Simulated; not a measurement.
# Y2S2O6Se, PBE: a self-consistent calculation at fixed positions

Program: an electronic-structure code (development build), plane waves with its own PAW datasets. The cell is a crystal's, with a point defect. It was generated, and needn't be a real material.

## Input

Lengths are in Å, energies in eV and positions fractional. Keys for the starting density, mixing and convergence are left out.

```yaml
crystal:
  lattice:
    - [6.788773, 0.015324, -0.034947]
    - [0.012769, 5.556691, 0.050072]
    - [-1.400617, 0.035765, 4.388363]
  atoms:
    - { symbol: "Y", position: [0.70409, 0.248842, 0.356024] }
    - { symbol: "Y", position: [0.303273, 0.744183, 0.655786] }
    - { symbol: S, position: [0.161729, 0.260727, 0.065447] }
    - { symbol: S, position: [0.847269, 0.76069, 0.938057] }
    - { symbol: O, position: [0.105796, 0.25373, 0.672878] }
    - { symbol: O, position: [0.891131, 0.743735, 0.32985] }
    - { symbol: O, position: [0.338036, 0.491628, 0.177203] }
    - { symbol: O, position: [0.666791, 0.985111, 0.820777] }
    - { symbol: O, position: [0.670438, 0.511957, 0.831734] }
    - { symbol: O, position: [0.336681, 0.009057, 0.166028] }
    - { symbol: Se, position: [0.702293, 0.720074, 0.523363] }
kpoints:
  mp_grid: { grid: [3, 3, 4], shift: [0.0, 0.0, 0.0] }
magnetization:
  spin_polarized: false
scf:
  occupations: { method: fermi_dirac }
  lower_state_search: "off"
hamiltonian:
  pseudopotentials: { kind: paw }
  xc: pbe
basis:
  ecutwfc: 420
```

## Result

- Free energy: -18367.8227 eV per cell, -1669.8021 eV per atom (its zero depends on the PAW datasets)
- Energy extrapolated to zero smearing: -18367.7373 eV per cell
- Valence electrons: 86
- k-points at the start of the run: 19
- Spin: not polarised

Electrons near each atom are the smooth valence density's integral over a sphere (radii in Å: Y 1.40, S 1.32, O 0.95, Se 1.40). The spheres may overlap, only waves up to 11 Å⁻¹ are summed, and the values aren't ionic charges.

| Atom | Electrons |
|---|---|
| Y 1 | 8.71 |
| Y 2 | 8.58 |
| S 3 | 6.07 |
| S 4 | 6.98 |
| O 5 | 5.61 |
| O 6 | 5.83 |
| O 7 | 5.64 |
| O 8 | 5.74 |
| O 9 | 5.74 |
| O 10 | 5.59 |
| Se 11 | 16.70 |

Long-wave Fourier components of the smooth valence density, as its integral over the cell times exp(-iG·r), in electrons:

| h k l | d, Å | Re | Im |
|---|---|---|---|
| 1 0 0 | 6.457 | -6.96 | 14.1 |
| 0 1 0 | 5.556 | -3.21 | 14.1 |
| 0 0 1 | 4.381 | -9.48 | 2.22 |
| 1 0 -1 | 4.293 | 5.09 | -12.5 |
| 1 1 0 | 4.232 | -12.0 | -5.83 |
| 1 -1 0 | 4.191 | 12.9 | 2.22 |
| 0 1 1 | 3.470 | -3.98 | -10.9 |
| 1 -1 -1 | 3.416 | 6.48 | -3.52 |
| 0 1 -1 | 3.410 | 8.79 | -10.8 |
| 1 1 -1 | 3.379 | -7.57 | 6.91 |
| 2 0 0 | 3.228 | -27.2 | -5.57 |
| 1 0 1 | 3.195 | -3.38 | -11.5 |
| 2 0 -1 | 3.095 | -7.94 | 8.13 |
| 2 1 0 | 2.803 | -9.30 | -7.10 |

This state isn't known to be the ground state.
